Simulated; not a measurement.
# I2Ce2S, PBEsol with spin-orbit coupling: a self-consistent calculation at fixed positions

Program: an electronic-structure code (development build), plane waves with its own PAW datasets. The cell is a known structure type with other elements put in, then strained and with its atoms displaced. It was generated, and needn't be a real material.

## Input

Lengths are in Å, energies in eV and positions fractional. Keys for the starting density, mixing and convergence are left out.

```yaml
crystal:
  lattice:
    - [4.794845, 0.118973, -0.013147]
    - [-2.294389, 4.001418, 0.03377]
    - [-0.02253, 0.053819, 8.514298]
  atoms:
    - { symbol: I, position: [0.64787, 0.333295, 0.655909] }
    - { symbol: I, position: [0.332064, 0.626149, 0.368741] }
    - { symbol: Ce, position: [0.671298, 0.349128, 0.268258], spin: 1, spin_axis: [0.99969, 0.0248, -0.00274] }
    - { symbol: Ce, position: [0.313619, 0.624538, 0.7327], spin: 1, spin_axis: [0.99969, 0.0248, -0.00274] }
    - { symbol: S, position: [0.06397, 0.04977, 0.0193] }
kpoints:
  mp_grid: { grid: [4, 5, 2], shift: [0.5, 0.5, 0.0] }
magnetization:
  noncollinear: true
  spin_orbit: true
scf:
  occupations: { method: fermi_dirac }
hamiltonian:
  pseudopotentials: { kind: paw_fr }
  xc: pbesol
basis:
  ecutwfc: 420
```

## Result

- Free energy: -28738.6491 eV per cell, -5747.7298 eV per atom (its zero depends on the PAW datasets)
- Energy extrapolated to zero smearing: -28738.4111 eV per cell
- Valence electrons: 64
- k-points at the start of the run: 40
- Spin: spinor wavefunctions
- Total spin moment of the cell: about (2.5, -0.8, -1.2) μB

Electrons near each atom are the smooth valence density's integral over a sphere (radii in Å: I 1.40, Ce 1.40, S 1.32). The spheres may overlap, only waves up to 11 Å⁻¹ are summed, and the values aren't ionic charges. The spin moments are the program's own, under a smooth weight round each atom that overlaps its neighbours', so an atom can show some of a neighbour's spin and they needn't add up to the total.

| Atom | Electrons | Spin moment (x, y, z), μB |
|---|---|---|
| I 1 | 15.39 | 0.03, -0.01, -0.01 |
| I 2 | 15.38 | 0.03, -0.01, -0.01 |
| Ce 3 | 9.47 | 0.89, -0.26, -0.42 |
| Ce 4 | 9.54 | 0.88, -0.28, -0.39 |
| S 5 | 5.07 | -0.02, 0.01, 0.01 |

Long-wave Fourier components of the smooth valence density, as its integral over the cell times exp(-iG·r), in electrons:

| h k l | d, Å | Re | Im |
|---|---|---|---|
| 0 0 1 | 8.514 | -16.3 | 0.86 |
| 0 0 2 | 4.257 | -15.8 | -0.03 |
| 1 0 0 | 4.219 | -16.2 | -2.82 |
| 0 1 0 | 4.057 | -20.0 | -3.88 |
| 1 -1 0 | 4.037 | -9.82 | 0.39 |
| 1 0 1 | 3.783 | 7.55 | -1.19 |
| 1 0 -1 | 3.778 | 16.5 | 1.77 |
| 0 1 1 | 3.681 | 18.5 | -1.02 |
| 1 -1 -1 | 3.664 | 2.67 | -0.44 |
| 0 1 -1 | 3.644 | 7.82 | -1.02 |
| 1 -1 1 | 3.632 | 14.9 | -3.48 |
| 1 0 2 | 2.999 | 23.0 | -3.21 |
| 1 0 -2 | 2.994 | -5.05 | -3.12 |
| 0 1 2 | 2.956 | -3.06 | -0.43 |

This state isn't known to be the ground state. An open f shell has many self-consistent states, and a run often ends in a higher one.
